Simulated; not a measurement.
# Cu6S4Sr2, a composed functional: a self-consistent calculation at fixed positions

Program: an electronic-structure code (development build), plane waves with its own PAW datasets. The cell is a known structure type with other elements put in, then strained and with its atoms displaced. It was generated, and needn't be a real material.

## Input

Lengths are in Å, energies in eV and positions fractional. Keys for the starting density, mixing and convergence are left out.

```yaml
crystal:
  lattice:
    - [-0.039242, 3.914728, -0.047452]
    - [7.287829, -2.03082, 0.090027]
    - [3.142961, 0.057786, -7.432267]
  atoms:
    - { symbol: Cu, position: [0.063145, 0.137079, 0.59748] }
    - { symbol: Cu, position: [0.924971, 0.890621, 0.38852] }
    - { symbol: S, position: [0.238206, 0.396709, 0.30877] }
    - { symbol: S, position: [0.762648, 0.598551, 0.66877] }
    - { symbol: Cu, position: [0.706909, 0.385613, 0.544247] }
    - { symbol: Cu, position: [0.255592, 0.629229, 0.411462] }
    - { symbol: Sr, position: [0.131376, 0.26578, 0.960068] }
    - { symbol: Sr, position: [0.872449, 0.734089, 0.035942] }
    - { symbol: Cu, position: [0.612427, 0.168951, 0.369377] }
    - { symbol: Cu, position: [0.401346, 0.820704, 0.634222] }
    - { symbol: S, position: [0.511509, 0.035842, 0.746875] }
    - { symbol: S, position: [0.534188, 0.937739, 0.270825] }
kpoints:
  mp_grid: { grid: [5, 3, 3], shift: [0.5, 0.5, 0.0] }
magnetization:
  spin_polarized: false
scf:
  occupations: { method: fermi_dirac, width: 0.0461 }
  lower_state_search: "off"
hamiltonian:
  pseudopotentials: { kind: paw }
  xc: { exchange: r2scan, correlation: pbesol }
basis:
  ecutwfc: 500
```

## Result

- Free energy: -50578.5586 eV per cell, -4214.8799 eV per atom (its zero depends on the PAW datasets)
- Energy extrapolated to zero smearing: -50578.5415 eV per cell
- Valence electrons: 158
- k-points at the start of the run: 23
- Spin: not polarised

Electrons near each atom are the smooth valence density's integral over a sphere (radii in Å: Cu 1.40, S 1.32, Sr 1.40). The spheres may overlap, only waves up to 11 Å⁻¹ are summed, and the values aren't ionic charges.

| Atom | Electrons |
|---|---|
| Cu 1 | 18.89 |
| Cu 2 | 19.29 |
| S 3 | 5.52 |
| S 4 | 5.52 |
| Cu 5 | 18.87 |
| Cu 6 | 19.01 |
| Sr 7 | 7.99 |
| Sr 8 | 8.01 |
| Cu 9 | 18.87 |
| Cu 10 | 18.83 |
| S 11 | 5.68 |
| S 12 | 6.21 |

Long-wave Fourier components of the smooth valence density, as its integral over the cell times exp(-iG·r), in electrons:

| h k l | d, Å | Re | Im |
|---|---|---|---|
| 0 0 1 | 7.459 | -74.5 | -5.63 |
| 0 1 0 | 6.718 | 15.9 | 0.20 |
| 0 1 1 | 6.336 | -3.45 | 2.51 |
| 0 1 -1 | 4.250 | -8.83 | 1.76 |
| 0 1 2 | 3.965 | -15.9 | -5.70 |
| 1 -1 0 | 3.786 | -12.3 | 4.28 |
| 0 0 2 | 3.729 | 24.1 | 7.00 |
| 1 0 0 | 3.729 | 0.31 | 2.60 |
| 0 2 1 | 3.624 | -4.68 | -2.61 |
| 1 0 1 | 3.522 | 12.2 | -5.55 |
| 1 -1 -1 | 3.497 | 17.9 | -2.35 |
| 0 2 0 | 3.359 | -18.8 | -0.48 |
| 1 -1 1 | 3.266 | 16.0 | 1.58 |
| 1 0 -1 | 3.176 | -1.07 | -0.74 |

This state isn't known to be the ground state.
